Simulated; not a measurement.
# Cu2Al2S4, PBEsol with spin-orbit coupling: a self-consistent calculation at fixed positions

Program: an electronic-structure code (development build), plane waves with its own PAW datasets. The cell is a known structure type with other elements put in, then strained and with its atoms displaced. It was generated, and needn't be a real material.

## Input

Lengths are in Å, energies in eV and positions fractional. Keys for the starting density, mixing and convergence are left out.

```yaml
crystal:
  lattice:
    - [-0.077233, 5.445019, 0.190825]
    - [5.526891, -0.077233, 0.016516]
    - [2.709952, 2.511999, -4.95217]
  atoms:
    - { symbol: Cu, position: [0.991137, 0.99037, 0.996755], spin: 1, spin_axis: [0.43859, 0.40655, -0.80147] }
    - { symbol: Cu, position: [0.756162, 0.253431, 0.522527], spin: 1, spin_axis: [0.43859, 0.40655, -0.80147] }
    - { symbol: Al, position: [0.469569, 0.518766, 0.99764] }
    - { symbol: Al, position: [0.24637, 0.761207, 0.503818] }
    - { symbol: S, position: [0.35195, 0.437604, 0.769345] }
    - { symbol: S, position: [0.583137, 0.151021, 0.237971] }
    - { symbol: S, position: [0.87333, 0.801945, 0.755711] }
    - { symbol: S, position: [0.171208, 0.634152, 0.265317] }
kpoints:
  mp_grid: { grid: [4, 4, 4], shift: [0.5, 0.0, 0.5] }
magnetization:
  noncollinear: true
  spin_orbit: true
scf:
  occupations: { method: fermi_dirac }
hamiltonian:
  pseudopotentials: { kind: paw_fr }
  xc: pbesol
basis:
  ecutwfc: 420
```

## Result

- Free energy: -17770.7511 eV per cell, -2221.3439 eV per atom (its zero depends on the PAW datasets)
- Energy extrapolated to zero smearing: -17770.7511 eV per cell
- Valence electrons: 68
- k-points at the start of the run: 64
- Spin: spinor wavefunctions, with every site's spin moment under 0.01 μB

Electrons near each atom are the smooth valence density's integral over a sphere (radii in Å: Cu 1.40, Al 1.40, S 1.32). The spheres may overlap, only waves up to 11 Å⁻¹ are summed, and the values aren't ionic charges.

| Atom | Electrons |
|---|---|
| Cu 1 | 18.29 |
| Cu 2 | 18.21 |
| Al 3 | 3.15 |
| Al 4 | 3.08 |
| S 5 | 5.68 |
| S 6 | 5.46 |
| S 7 | 5.57 |
| S 8 | 5.63 |

Long-wave Fourier components of the smooth valence density, as the integral over the cell of the density times exp(-iG·r), in electrons:

| h k l | d, Å | Re | Im |
|---|---|---|---|
| 0 0 1 | 5.047 | 0.78 | 2.82 |
| 1 0 0 | 4.929 | 14.9 | 14.0 |
| 0 1 0 | 4.862 | 12.1 | -12.1 |
| 0 1 1 | 4.832 | 15.2 | 13.8 |
| 1 0 1 | 4.652 | 10.4 | -11.7 |
| 1 -1 0 | 3.930 | -0.51 | 0.03 |
| 1 1 1 | 3.820 | 0.33 | 4.41 |
| 1 -1 -1 | 3.170 | 32.1 | -8.90 |
| 1 1 0 | 3.128 | 30.8 | 11.7 |
| 1 -1 1 | 3.036 | 29.8 | 7.87 |
| 1 1 2 | 2.970 | 27.9 | -11.9 |
| 1 0 -1 | 2.953 | 15.9 | -14.7 |
| 0 1 -1 | 2.883 | 13.8 | 15.4 |
| 0 1 2 | 2.864 | 10.7 | -14.1 |

This state isn't known to be the ground state.
